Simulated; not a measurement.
# Bi4Pt6S4, a composed functional: a self-consistent calculation at fixed positions

Program: an electronic-structure code (development build), plane waves with its own PAW datasets. The cell matches entry 7128637 of the Crystallography Open Database, at 0.999 times its volume per atom.

## Input

Lengths are in Å, energies in eV and positions fractional. Keys for the starting density, mixing and convergence are left out.

```yaml
crystal:
  lattice:
    - [-4.203672, 4.203672, 4.203672]
    - [4.203672, -4.203672, 4.203672]
    - [4.203672, 4.203672, -4.203672]
  atoms:
    - { symbol: Bi, position: [0.5, 0.0, 0.4864] }
    - { symbol: Bi, position: [0.0136, 0.0136, 0.0136] }
    - { symbol: Bi, position: [0.0, 0.4864, 0.5] }
    - { symbol: Bi, position: [0.4864, 0.5, 0.0] }
    - { symbol: Pt, position: [0.25, 0.5367, 0.2867] }
    - { symbol: Pt, position: [0.75, 0.9633, 0.2133] }
    - { symbol: Pt, position: [0.2867, 0.25, 0.5367] }
    - { symbol: Pt, position: [0.2133, 0.75, 0.9633] }
    - { symbol: Pt, position: [0.5367, 0.2867, 0.25] }
    - { symbol: Pt, position: [0.9633, 0.2133, 0.75] }
    - { symbol: S, position: [0.9484, 0.5, 0.0] }
    - { symbol: S, position: [0.0, 0.9484, 0.5] }
    - { symbol: S, position: [0.5516, 0.5516, 0.5516] }
    - { symbol: S, position: [0.5, 0.0, 0.9484] }
kpoints:
  mp_grid: { grid: [3, 3, 3], shift: [0.5, 0.5, 0.5] }
magnetization:
  spin_polarized: false
scf:
  occupations: { method: gaussian, width: 0.0577 }
  lower_state_search: "off"
hamiltonian:
  pseudopotentials: { kind: paw }
  xc: { exchange: r2scan, correlation: pbe }
basis:
  ecutwfc: 500
```

## Result

- Free energy: -128474.9719 eV per cell, -9176.7837 eV per atom (its zero depends on the PAW datasets)
- Energy extrapolated to zero smearing: -128474.9648 eV per cell
- Valence electrons: 192
- k-points at the start of the run: 4
- Spin: not polarised

Electrons near each atom are the smooth valence density's integral over a sphere (radii in Å: Bi 1.40, Pt 1.40, S 1.32). The spheres may overlap, only waves up to 11 Å⁻¹ are summed, and the values aren't ionic charges.

| Atom | Electrons |
|---|---|
| Bi 1 | 12.77 |
| Bi 2 | 12.77 |
| Bi 3 | 12.77 |
| Bi 4 | 12.77 |
| Pt 5 | 17.17 |
| Pt 6 | 17.17 |
| Pt 7 | 17.17 |
| Pt 8 | 17.17 |
| Pt 9 | 17.17 |
| Pt 10 | 17.17 |
| S 11 | 5.60 |
| S 12 | 5.60 |
| S 13 | 5.60 |
| S 14 | 5.60 |

Long-wave Fourier components of the smooth valence density, as its integral over the cell times exp(-iG·r), in electrons:

| h k l | d, Å | Re | Im |
|---|---|---|---|
| 0 0 1 | 5.945 | 0.00 | -22.3 |
| 0 1 0 | 5.945 | 0.00 | -22.3 |
| 0 1 -1 | 5.945 | 0.00 | 22.3 |
| 1 0 0 | 5.945 | 0.00 | -22.3 |
| 1 0 -1 | 5.945 | 0.00 | -22.3 |
| 1 -1 0 | 5.945 | 0.00 | 22.3 |
| 1 1 -1 | 4.204 | 2.06 | 0.00 |
| 1 -1 1 | 4.204 | 2.06 | 0.00 |
| 1 -1 -1 | 4.204 | 2.06 | 0.00 |
| 0 1 1 | 3.432 | 10.1 | 25.8 |
| 0 1 -2 | 3.432 | 10.1 | 25.8 |
| 0 2 -1 | 3.432 | -10.1 | 25.8 |
| 1 0 1 | 3.432 | 10.1 | 25.8 |
| 1 0 -2 | 3.432 | -10.1 | -25.8 |

This state isn't known to be the ground state.
